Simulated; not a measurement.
# I3Ho, a composed functional: a self-consistent calculation at fixed positions

Program: an electronic-structure code (development build), plane waves with its own PAW datasets. The cell is a known structure type with other elements put in, then strained and with its atoms displaced. It was generated, and needn't be a real material.

## Input

Lengths are in Å, energies in eV and positions fractional. Keys for the starting density, mixing and convergence are left out.

```yaml
crystal:
  lattice:
    - [5.169364, -0.008102, -0.007586]
    - [-0.008102, 5.231604, 0.005183]
    - [-0.007586, 0.005183, 5.217599]
  atoms:
    - { symbol: I, position: [0.00371, 0.462747, 0.478458] }
    - { symbol: I, position: [0.520603, 0.01485, 0.490646] }
    - { symbol: I, position: [0.518451, 0.499466, 0.990048] }
    - { symbol: Ho, position: [0.978676, 0.007429, 0.989154] }
kpoints:
  mp_grid: { grid: [4, 4, 4], shift: [0.5, 0.5, 0.5] }
magnetization:
  spin_polarized: false
scf:
  occupations: { method: fermi_dirac, width: 0.0221 }
  lower_state_search: "off"
hamiltonian:
  pseudopotentials: { kind: paw }
  xc: { exchange: { rpw86: 0.4, rpbe: 0.6 }, correlation: pbe }
basis:
  ecutwfc: 420
```

## Result

- Free energy: -33970.9528 eV per cell, -8492.7382 eV per atom (its zero depends on the PAW datasets)
- Energy extrapolated to zero smearing: -33970.9137 eV per cell
- Valence electrons: 72
- k-points at the start of the run: 32
- Spin: not polarised

Electrons near each atom are the smooth valence density's integral over a sphere (radii in Å: I 1.40, Ho 1.40). The spheres may overlap, only waves up to 11 Å⁻¹ are summed, and the values aren't ionic charges.

| Atom | Electrons |
|---|---|
| I 1 | 15.08 |
| I 2 | 15.09 |
| I 3 | 15.09 |
| Ho 4 | 18.72 |

Long-wave Fourier components of the smooth valence density, as the integral over the cell of the density times exp(-iG·r), in electrons:

| h k l | d, Å | Re | Im |
|---|---|---|---|
| 0 1 0 | 5.232 | 3.62 | -5.45 |
| 0 0 1 | 5.218 | 3.41 | -0.66 |
| 1 0 0 | 5.169 | 3.35 | 5.48 |
| 0 1 1 | 3.698 | 2.61 | 4.20 |
| 0 1 -1 | 3.691 | 3.38 | 1.89 |
| 1 -1 0 | 3.683 | 3.50 | 4.88 |
| 1 0 -1 | 3.678 | 3.51 | 2.82 |
| 1 1 0 | 3.671 | 3.83 | 0.13 |
| 1 0 1 | 3.667 | 3.15 | 1.57 |
| 1 -1 -1 | 3.014 | 43.0 | -5.13 |
| 1 -1 1 | 3.004 | 43.5 | 1.79 |
| 1 1 -1 | 3.003 | 43.4 | -3.55 |
| 1 1 1 | 3.002 | 43.1 | 3.38 |
| 0 2 0 | 2.616 | 37.8 | 1.26 |

This state isn't known to be the ground state. Spin polarisation was switched off, and a magnetic state may lie much lower.
